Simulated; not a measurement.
# O8V2Dy2, r2SCAN: a self-consistent calculation at fixed positions

Program: an electronic-structure code (development build), plane waves with its own PAW datasets. The cell is a known structure type with other elements put in, at an estimated volume. It was generated, and needn't be a real material.

## Input

Lengths are in Å, energies in eV and positions fractional. Keys for the starting density, mixing and convergence are left out.

```yaml
crystal:
  lattice:
    - [-3.547465, 3.547465, 3.139305]
    - [3.547465, -3.547465, 3.139305]
    - [3.547465, 3.547465, -3.139305]
  atoms:
    - { symbol: O, position: [0.54, 0.35, 0.19] }
    - { symbol: O, position: [0.1, 0.41, 0.31] }
    - { symbol: O, position: [0.16, 0.35, 0.81] }
    - { symbol: O, position: [0.1, 0.79, 0.69] }
    - { symbol: O, position: [0.21, 0.9, 0.31] }
    - { symbol: O, position: [0.65, 0.46, 0.81] }
    - { symbol: O, position: [0.59, 0.9, 0.69] }
    - { symbol: O, position: [0.65, 0.84, 0.19] }
    - { symbol: V, position: [0.5, 0.5, 0.0] }
    - { symbol: V, position: [0.25, 0.75, 0.5] }
    - { symbol: Dy, position: [0.0, 0.0, 0.0] }
    - { symbol: Dy, position: [0.75, 0.25, 0.5] }
kpoints:
  mp_grid: { grid: [4, 4, 4], shift: [0.5, 0.5, 0.5] }
magnetization:
  spin_polarized: false
scf:
  occupations: { method: fermi_dirac }
  lower_state_search: standard
hamiltonian:
  pseudopotentials: { kind: paw }
  xc: r2scan
basis:
  ecutwfc: 500
```

## Result

- Free energy: -31625.4821 eV per cell, -2635.4568 eV per atom (its zero depends on the PAW datasets)
- Energy extrapolated to zero smearing: -31625.2196 eV per cell
- Valence electrons: 114
- k-points at the start of the run: 32 (the crystal's symmetry wasn't imposed)
- Spin: not polarised

Electrons near each atom are the smooth valence density's integral over a sphere (radii in Å: O 0.95, V 1.40, Dy 1.40). The spheres may overlap, only waves up to 11 Å⁻¹ are summed, and the values aren't ionic charges.

| Atom | Electrons |
|---|---|
| O 1 | 5.83 |
| O 2 | 5.83 |
| O 3 | 5.83 |
| O 4 | 5.83 |
| O 5 | 5.83 |
| O 6 | 5.83 |
| O 7 | 5.83 |
| O 8 | 5.83 |
| V 9 | 15.88 |
| V 10 | 15.88 |
| Dy 11 | 17.72 |
| Dy 12 | 17.72 |

Long-wave Fourier components of the smooth valence density, as its integral over the cell times exp(-iG·r), in electrons:

| h k l | d, Å | Re | Im |
|---|---|---|---|
| 1 0 -1 | 4.702 | 2.33 | -2.33 |
| 0 1 0 | 4.702 | 2.32 | -2.32 |
| 0 1 -1 | 4.702 | 2.32 | 2.32 |
| 1 0 0 | 4.702 | 2.33 | 2.33 |
| 1 -1 -1 | 3.547 | 51.1 | 0.00 |
| 1 -1 1 | 3.547 | 51.1 | 0.00 |
| 0 1 1 | 2.832 | -1.67 | -1.67 |
| 0 1 -2 | 2.832 | -1.67 | 1.67 |
| 1 0 1 | 2.832 | -1.69 | 1.69 |
| 1 0 -2 | 2.832 | -1.69 | -1.69 |
| 1 -2 0 | 2.832 | -1.68 | 1.68 |
| 1 -2 1 | 2.832 | -1.68 | -1.68 |
| 2 -1 0 | 2.832 | -1.69 | 1.69 |
| 2 -1 -1 | 2.832 | -1.69 | -1.69 |

This state isn't known to be the ground state.
